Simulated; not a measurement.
# Ag2Cd2, PBE: a self-consistent calculation at fixed positions

Program: an electronic-structure code (development build), plane waves with its own PAW datasets. The cell is strained, with displaced atoms. It was generated, and needn't be a real material.

## Input

Lengths are in Å, energies in eV and positions fractional. Keys for the starting density, mixing and convergence are left out.

```yaml
crystal:
  lattice:
    - [3.285429, 0.046948, -3.477332]
    - [0.066422, 3.293259, 0.019473]
    - [3.329634, 0.085895, 3.521537]
  atoms:
    - { symbol: Ag, position: [0.909839, 0.983285, 0.023667] }
    - { symbol: Ag, position: [0.52237, 0.037949, 0.587482] }
    - { symbol: Cd, position: [0.922684, 0.446014, 0.528149] }
    - { symbol: Cd, position: [0.480261, 0.388595, 0.038493] }
kpoints:
  mp_grid: { grid: [4, 6, 4], shift: [0.5, 0.0, 0.0] }
magnetization:
  spin_polarized: false
scf:
  occupations: { method: fermi_dirac }
  lower_state_search: "off"
hamiltonian:
  pseudopotentials: { kind: paw }
  xc: pbe
basis:
  ecutwfc: 420
```

## Result

- Free energy: -31688.5851 eV per cell, -7922.1463 eV per atom (its zero depends on the PAW datasets)
- Energy extrapolated to zero smearing: -31688.5644 eV per cell
- Valence electrons: 78
- k-points at the start of the run: 48
- Spin: not polarised

Electrons near each atom are the smooth valence density's integral over a sphere (radii in Å: Ag 1.40, Cd 1.40). The spheres may overlap, only waves up to 11 Å⁻¹ are summed, and the values aren't ionic charges.

| Atom | Electrons |
|---|---|
| Ag 1 | 18.19 |
| Ag 2 | 18.29 |
| Cd 3 | 18.91 |
| Cd 4 | 18.93 |

Long-wave Fourier components of the smooth valence density, as its integral over the cell times exp(-iG·r), in electrons:

| h k l | d, Å | Re | Im |
|---|---|---|---|
| 0 0 1 | 4.836 | 1.96 | 4.93 |
| 1 0 0 | 4.776 | -4.15 | 16.6 |
| 1 0 -1 | 3.499 | -2.10 | 0.34 |
| 1 0 1 | 3.305 | -5.13 | -5.78 |
| 0 1 0 | 3.291 | 2.08 | -15.7 |
| 0 1 1 | 2.769 | 4.66 | 4.32 |
| 1 1 0 | 2.737 | -1.67 | 11.7 |
| 1 -1 0 | 2.683 | -3.04 | -4.53 |
| 0 1 -1 | 2.675 | 3.66 | -4.54 |
| 0 0 2 | 2.418 | 35.3 | -21.5 |
| 1 -1 -1 | 2.411 | 38.1 | 12.1 |
| 2 0 0 | 2.388 | 31.3 | 18.4 |
| 1 1 -1 | 2.384 | 28.6 | 28.4 |
| 1 1 1 | 2.380 | 33.2 | 9.76 |

This state isn't known to be the ground state.
